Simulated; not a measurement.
# BiKS2, a composed functional: a self-consistent calculation at fixed positions

Program: an electronic-structure code (development build), plane waves with its own PAW datasets. The cell is strained, with displaced atoms. It was generated, and needn't be a real material.

## Input

Lengths are in Å, energies in eV and positions fractional. Keys for the starting density, mixing and convergence are left out.

```yaml
crystal:
  lattice:
    - [2.107098, 3.668425, -0.005573]
    - [-2.09111, 3.659194, -0.006058]
    - [-0.004464, -2.454516, 7.524984]
  atoms:
    - { symbol: Bi, position: [0.058382, 0.94177, 0.021264] }
    - { symbol: K, position: [0.558149, 0.443997, 0.496311] }
    - { symbol: S, position: [0.742806, 0.678361, 0.21483] }
    - { symbol: S, position: [0.22615, 0.260732, 0.817509] }
kpoints:
  mp_grid: { grid: [3, 3, 2], shift: [0, 0, 0] }
magnetization:
  spin_polarized: false
scf:
  occupations: { method: fermi_dirac }
hamiltonian:
  pseudopotentials: { kind: paw }
  xc:
    exchange: pbe
    correlation: pbe
    exx: { coeff: 0.12, omega: 0.33 }
basis:
  ecutwfc: 420
```

## Result

The hybrid ran on the mesh above. Its free energy and density were then corrected to a 5×5×3 mesh, by adding the change that a PBE run showed between the two meshes.

- Free energy: -15744.1421 eV per cell, -3936.0355 eV per atom (its zero depends on the PAW datasets)
- Valence electrons: 36
- k-points at the start of the run: 10
- Spin: not polarised

Electrons near each atom are the smooth valence density's integral over a sphere (radii in Å: Bi 1.40, K 1.40, S 1.32). The spheres may overlap, only waves up to 11 Å⁻¹ are summed, and the values aren't ionic charges.

| Atom | Electrons |
|---|---|
| Bi 1 | 12.61 |
| K 2 | 7.84 |
| S 3 | 5.30 |
| S 4 | 5.26 |

Long-wave Fourier components of the smooth valence density, as the integral over the cell of the density times exp(-iG·r), in electrons:

| h k l | d, Å | Re | Im |
|---|---|---|---|
| 0 0 1 | 7.521 | 8.55 | -2.27 |
| 0 0 2 | 3.760 | 9.42 | -1.05 |
| 1 1 -1 | 3.618 | 2.58 | 1.17 |
| 1 0 0 | 3.602 | 3.53 | -1.09 |
| 0 1 0 | 3.588 | 1.39 | 0.93 |
| 1 1 0 | 3.481 | 8.41 | -1.95 |
| 1 0 -1 | 3.474 | 7.94 | -5.46 |
| 0 1 -1 | 3.462 | 6.88 | 4.20 |
| 1 1 -2 | 3.077 | 17.4 | 4.25 |
| 1 0 1 | 3.062 | 17.2 | -5.55 |
| 0 1 1 | 3.054 | 17.2 | 4.09 |
| 1 1 1 | 2.840 | 0.18 | -1.48 |
| 1 0 -2 | 2.840 | 0.08 | 0.28 |
| 0 1 -2 | 2.834 | -0.25 | 2.24 |

This state isn't known to be the ground state.
